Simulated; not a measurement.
# Lu3Bi6O12Cl3, PBE: a self-consistent calculation at fixed positions

Program: an electronic-structure code (development build), plane waves with its own PAW datasets. The cell is a slab in vacuum. It was generated, and needn't be a real material.

## Input

Lengths are in Å, energies in eV and positions fractional. Keys for the starting density, mixing and convergence are left out.

```yaml
crystal:
  lattice:
    - [5.387639, 0.0, 0.0]
    - [0.461408, -8.886519, 0.0]
    - [0.0, 0.0, 15.169469]
  atoms:
    - { symbol: Lu, position: [0.865232, 0.00396, 0.044196] }
    - { symbol: Lu, position: [0.381883, 0.992006, 0.22841] }
    - { symbol: Lu, position: [0.91523, 0.984231, 0.409936] }
    - { symbol: Bi, position: [0.35332, 0.716235, 0.040573] }
    - { symbol: Bi, position: [0.888145, 0.714517, 0.226881] }
    - { symbol: Bi, position: [0.383457, 0.690322, 0.398067] }
    - { symbol: Bi, position: [0.370462, 0.281642, 0.037561] }
    - { symbol: Bi, position: [0.884544, 0.287748, 0.228239] }
    - { symbol: Bi, position: [0.380423, 0.26306, 0.403827] }
    - { symbol: O, position: [0.137798, 0.827801, 0.135011] }
    - { symbol: O, position: [0.631127, 0.817182, 0.312473] }
    - { symbol: O, position: [0.140889, 0.810003, 0.496526] }
    - { symbol: O, position: [0.613911, 0.826647, 0.13684] }
    - { symbol: O, position: [0.128407, 0.849198, 0.314892] }
    - { symbol: O, position: [0.625144, 0.822092, 0.492227] }
    - { symbol: O, position: [0.13557, 0.157981, 0.135185] }
    - { symbol: O, position: [0.618676, 0.145363, 0.310675] }
    - { symbol: O, position: [0.139393, 0.141441, 0.498172] }
    - { symbol: O, position: [0.618965, 0.161558, 0.137431] }
    - { symbol: O, position: [0.140138, 0.150312, 0.31547] }
    - { symbol: O, position: [0.635965, 0.14154, 0.493958] }
    - { symbol: Cl, position: [0.873059, 0.500451, 0.04396] }
    - { symbol: Cl, position: [0.381347, 0.479774, 0.223782] }
    - { symbol: Cl, position: [0.875086, 0.471714, 0.403994] }
kpoints:
  mp_grid: { grid: [4, 2, 1], shift: [0.5, 0.5, 0.0] }
magnetization:
  spin_polarized: false
scf:
  occupations: { method: methfessel_paxton, width: 0.0136 }
  lower_state_search: "off"
hamiltonian:
  pseudopotentials: { kind: paw }
  xc: pbe
basis:
  ecutwfc: 420
```

## Result

- Free energy: -128625.2043 eV per cell, -5359.3835 eV per atom (its zero depends on the PAW datasets)
- Energy extrapolated to zero smearing: -128625.2042 eV per cell
- Valence electrons: 258
- k-points at the start of the run: 4
- Spin: not polarised

Electrons near each atom are the smooth valence density's integral over a sphere (radii in Å: Lu 1.40, Bi 1.40, O 0.95, Cl 1.28). The spheres may overlap, only waves up to 11 Å⁻¹ are summed, and the values aren't ionic charges.

| Atom | Electrons |
|---|---|
| Lu 1 | 22.63 |
| Lu 2 | 22.92 |
| Lu 3 | 22.87 |
| Bi 4 | 12.76 |
| Bi 5 | 12.86 |
| Bi 6 | 12.71 |
| Bi 7 | 12.65 |
| Bi 8 | 12.67 |
| Bi 9 | 12.85 |
| O 10 | 5.71 |
| O 11 | 5.72 |
| O 12 | 5.41 |
| O 13 | 5.65 |
| O 14 | 5.73 |
| O 15 | 5.34 |
| O 16 | 5.64 |
| O 17 | 5.69 |
| O 18 | 5.40 |
| O 19 | 5.63 |
| O 20 | 5.72 |
| O 21 | 5.40 |
| Cl 22 | 6.15 |
| Cl 23 | 6.19 |
| Cl 24 | 6.16 |

Long-wave Fourier components of the smooth valence density, as its integral over the cell times exp(-iG·r), in electrons:

| h k l | d, Å | Re | Im |
|---|---|---|---|
| 0 0 1 | 15.169 | -0.97 | -150 |
| 0 1 0 | 8.886 | 69.9 | 2.88 |
| 0 1 1 | 7.668 | -4.85 | -42.1 |
| 0 1 -1 | 7.668 | -8.89 | 37.9 |
| 0 0 2 | 7.585 | 18.8 | 2.74 |
| 0 1 2 | 5.769 | 5.44 | -1.62 |
| 0 1 -2 | 5.769 | 6.40 | 0.71 |
| 1 0 0 | 5.380 | 3.88 | -3.71 |
| 1 0 1 | 5.071 | -6.59 | 2.18 |
| 1 0 -1 | 5.071 | 0.87 | 1.24 |
| 0 0 3 | 5.056 | 5.68 | -43.9 |
| 1 1 0 | 4.712 | 14.8 | 11.6 |
| 1 -1 0 | 4.500 | 14.2 | 7.99 |
| 1 1 1 | 4.500 | -6.92 | 5.76 |

This state isn't known to be the ground state.
